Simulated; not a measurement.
# Na2Ge2Al2, a composed functional: a self-consistent calculation at fixed positions

Program: an electronic-structure code (development build), plane waves with its own PAW datasets. The cell is strained, with displaced atoms. It was generated, and needn't be a real material.

## Input

Lengths are in Å, energies in eV and positions fractional. Keys for the starting density, mixing and convergence are left out.

```yaml
crystal:
  lattice:
    - [4.192146, 0.001429, -0.029612]
    - [0.001429, 4.170622, 0.006147]
    - [-0.052817, 0.010963, 7.139648]
  atoms:
    - { symbol: Na, position: [0.239323, 0.253407, 0.633017] }
    - { symbol: Na, position: [0.701313, 0.749877, 0.395128] }
    - { symbol: Ge, position: [0.245966, 0.228287, 0.22131] }
    - { symbol: Ge, position: [0.760081, 0.726449, 0.775466] }
    - { symbol: Al, position: [0.746205, 0.283975, 0.990343] }
    - { symbol: Al, position: [0.249796, 0.778459, 0.987962] }
kpoints:
  mp_grid: { grid: [4, 4, 3], shift: [0.5, 0.5, 0.0] }
magnetization:
  spin_polarized: false
scf:
  occupations: { method: fermi_dirac, width: 0.0162 }
  lower_state_search: "off"
hamiltonian:
  pseudopotentials: { kind: paw }
  xc: { exchange: slater, correlation: pbe }
basis:
  ecutwfc: 420
```

## Result

- Free energy: -12270.6912 eV per cell, -2045.1152 eV per atom (its zero depends on the PAW datasets)
- Energy extrapolated to zero smearing: -12270.6912 eV per cell
- Valence electrons: 52
- k-points at the start of the run: 24
- Spin: not polarised

Electrons near each atom are the smooth valence density's integral over a sphere (radii in Å: Na 1.40, Ge 1.40, Al 1.40). The spheres may overlap, only waves up to 11 Å⁻¹ are summed, and the values aren't ionic charges.

| Atom | Electrons |
|---|---|
| Na 1 | 8.34 |
| Na 2 | 8.35 |
| Ge 3 | 12.99 |
| Ge 4 | 13.13 |
| Al 5 | 2.10 |
| Al 6 | 2.10 |

Long-wave Fourier components of the smooth valence density, as the integral over the cell of the density times exp(-iG·r), in electrons:

| h k l | d, Å | Re | Im |
|---|---|---|---|
| 0 0 1 | 7.139 | -3.30 | 1.42 |
| 1 0 0 | 4.192 | -0.77 | -0.33 |
| 0 1 0 | 4.171 | -0.34 | 0.01 |
| 1 0 -1 | 3.638 | 13.2 | -2.92 |
| 0 1 1 | 3.606 | -11.2 | -4.19 |
| 0 1 -1 | 3.596 | 11.3 | 2.04 |
| 1 0 1 | 3.592 | -10.1 | 1.24 |
| 0 0 2 | 3.570 | -17.3 | -0.39 |
| 1 1 0 | 2.958 | -31.1 | -4.84 |
| 1 -1 0 | 2.955 | 30.9 | -0.73 |
| 1 -1 -1 | 2.743 | -8.24 | -3.38 |
| 1 1 -1 | 2.740 | 8.19 | 2.31 |
| 1 0 -2 | 2.737 | 17.0 | 4.22 |
| 1 1 1 | 2.725 | 4.89 | 0.10 |

This state isn't known to be the ground state.
